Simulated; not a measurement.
# Sn2Ca5H4, r2SCAN: a self-consistent calculation at fixed positions

Program: an electronic-structure code (development build), plane waves with its own PAW datasets. The cell is a crystal's, with a point defect. It was generated, and needn't be a real material.

## Input

Lengths are in Å, energies in eV and positions fractional. Keys for the starting density, mixing and convergence are left out.

```yaml
crystal:
  lattice:
    - [4.240906, 5.686511, 0.12609]
    - [4.253795, -5.696561, -0.248696]
    - [0.072186, -0.17205, -5.361298]
  atoms:
    - { symbol: Sn, position: [0.662532, 0.271123, 0.716743] }
    - { symbol: Sn, position: [0.291921, 0.71976, 0.254253] }
    - { symbol: Ca, position: [0.135385, 0.907701, 0.751678] }
    - { symbol: Ca, position: [0.892689, 0.104976, 0.247513] }
    - { symbol: Ca, position: [0.598749, 0.825619, 0.736961] }
    - { symbol: Ca, position: [0.418619, 0.180072, 0.25247] }
    - { symbol: Ca, position: [0.831351, 0.583775, 0.221208] }
    - { symbol: H, position: [0.163995, 0.137129, 0.00976] }
    - { symbol: H, position: [0.853381, 0.864051, 0.474787] }
    - { symbol: H, position: [0.863794, 0.842453, 0.032061] }
    - { symbol: H, position: [0.135658, 0.132317, 0.538174] }
kpoints:
  mp_grid: { grid: [3, 3, 4], shift: [0.5, 0.0, 0.5] }
magnetization:
  spin_polarized: false
scf:
  occupations: { method: cold, width: 0.0294 }
  lower_state_search: "off"
hamiltonian:
  pseudopotentials: { kind: paw }
  xc: r2scan
total_charge: -1
basis:
  ecutwfc: 500
```

## Result

- Free energy: -21248.1080 eV per cell, -1931.6462 eV per atom (its zero depends on the PAW datasets)
- Energy extrapolated to zero smearing: -21248.1074 eV per cell
- Valence electrons: 83
- k-points at the start of the run: 18
- Spin: not polarised

Electrons near each atom are the smooth valence density's integral over a sphere (radii in Å: Sn 1.40, Ca 1.40, H 0.66). The spheres may overlap, only waves up to 11 Å⁻¹ are summed, and the values aren't ionic charges.

| Atom | Electrons |
|---|---|
| Sn 1 | 12.35 |
| Sn 2 | 12.32 |
| Ca 3 | 8.56 |
| Ca 4 | 8.51 |
| Ca 5 | 8.44 |
| Ca 6 | 8.49 |
| Ca 7 | 8.48 |
| H 8 | 0.69 |
| H 9 | 0.70 |
| H 10 | 0.71 |
| H 11 | 0.70 |

Long-wave Fourier components of the smooth valence density, as its integral over the cell times exp(-iG·r), in electrons:

| h k l | d, Å | Re | Im |
|---|---|---|---|
| 0 1 0 | 6.806 | 12.7 | 3.54 |
| 1 0 0 | 6.800 | -5.26 | 5.51 |
| 1 -1 0 | 5.683 | -11.1 | -10.8 |
| 0 0 1 | 5.351 | -1.91 | -8.16 |
| 0 1 1 | 4.338 | 2.67 | 9.25 |
| 1 1 0 | 4.246 | 15.0 | -1.09 |
| 1 0 -1 | 4.239 | 12.7 | 5.57 |
| 1 0 1 | 4.172 | -7.68 | -7.39 |
| 0 1 -1 | 4.087 | -4.62 | -4.74 |
| 1 -1 -1 | 4.028 | -1.95 | -1.74 |
| 1 -1 1 | 3.775 | 5.35 | 0.22 |
| 1 -2 0 | 3.461 | 17.8 | 6.01 |
| 2 -1 0 | 3.458 | 7.90 | 2.28 |
| 0 2 0 | 3.403 | -18.2 | -6.42 |

This state isn't known to be the ground state.
